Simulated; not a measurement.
# Ga4ErV2, PBE: a self-consistent calculation at fixed positions

Program: an electronic-structure code (development build), plane waves with its own PAW datasets. The cell is strained, with displaced atoms. It was generated, and needn't be a real material.

## Input

Lengths are in Å, energies in eV and positions fractional. Keys for the starting density, mixing and convergence are left out.

```yaml
crystal:
  lattice:
    - [0.068007, 0.116118, 5.325145]
    - [3.267462, -3.297358, 2.632325]
    - [3.28467, 3.382573, -2.546813]
  atoms:
    - { symbol: Ga, position: [0.261552, 0.092235, 0.67084] }
    - { symbol: Ga, position: [0.316451, 0.416343, 0.01913] }
    - { symbol: Ga, position: [0.661482, 0.985049, 0.346933] }
    - { symbol: Ga, position: [0.677268, 0.666055, 0.009864] }
    - { symbol: Er, position: [0.01608, 0.023399, 0.025651] }
    - { symbol: V, position: [0.701452, 0.44829, 0.508151] }
    - { symbol: V, position: [0.207306, 0.464862, 0.423351] }
kpoints:
  mp_grid: { grid: [4, 4, 4], shift: [0.5, 0.0, 0.0] }
magnetization:
  spin_polarized: false
scf:
  occupations: { method: fermi_dirac, width: 0.1211 }
  lower_state_search: "off"
hamiltonian:
  pseudopotentials: { kind: paw }
  xc: pbe
basis:
  ecutwfc: 420
```

## Result

- Free energy: -33042.5229 eV per cell, -4720.3604 eV per atom (its zero depends on the PAW datasets)
- Energy extrapolated to zero smearing: -33042.0664 eV per cell
- Valence electrons: 100
- k-points at the start of the run: 32
- Spin: not polarised

Electrons near each atom are the smooth valence density's integral over a sphere (radii in Å: Ga 1.40, Er 1.40, V 1.40). The spheres may overlap, only waves up to 11 Å⁻¹ are summed, and the values aren't ionic charges.

| Atom | Electrons |
|---|---|
| Ga 1 | 12.42 |
| Ga 2 | 12.51 |
| Ga 3 | 12.51 |
| Ga 4 | 12.43 |
| Er 5 | 20.10 |
| V 6 | 12.28 |
| V 7 | 12.32 |

Long-wave Fourier components of the smooth valence density, as its integral over the cell times exp(-iG·r), in electrons:

| h k l | d, Å | Re | Im |
|---|---|---|---|
| 0 0 1 | 4.773 | 8.14 | -8.76 |
| 0 1 0 | 4.657 | 2.52 | -9.46 |
| 1 0 0 | 4.277 | 1.61 | -3.66 |
| 1 1 0 | 4.181 | -1.78 | -1.78 |
| 1 1 -1 | 4.103 | -4.32 | -3.08 |
| 1 0 -1 | 4.080 | 1.57 | -3.46 |
| 0 1 -1 | 3.395 | 4.93 | 6.32 |
| 0 1 1 | 3.275 | 12.9 | 9.57 |
| 1 0 1 | 2.701 | 18.4 | -1.69 |
| 2 1 -1 | 2.660 | 34.7 | -8.06 |
| 1 1 1 | 2.646 | 26.0 | -2.53 |
| 1 -1 0 | 2.632 | 28.3 | 5.16 |
| 1 1 -2 | 2.587 | 31.1 | 4.17 |
| 1 2 -1 | 2.574 | 30.7 | -5.74 |

This state isn't known to be the ground state.
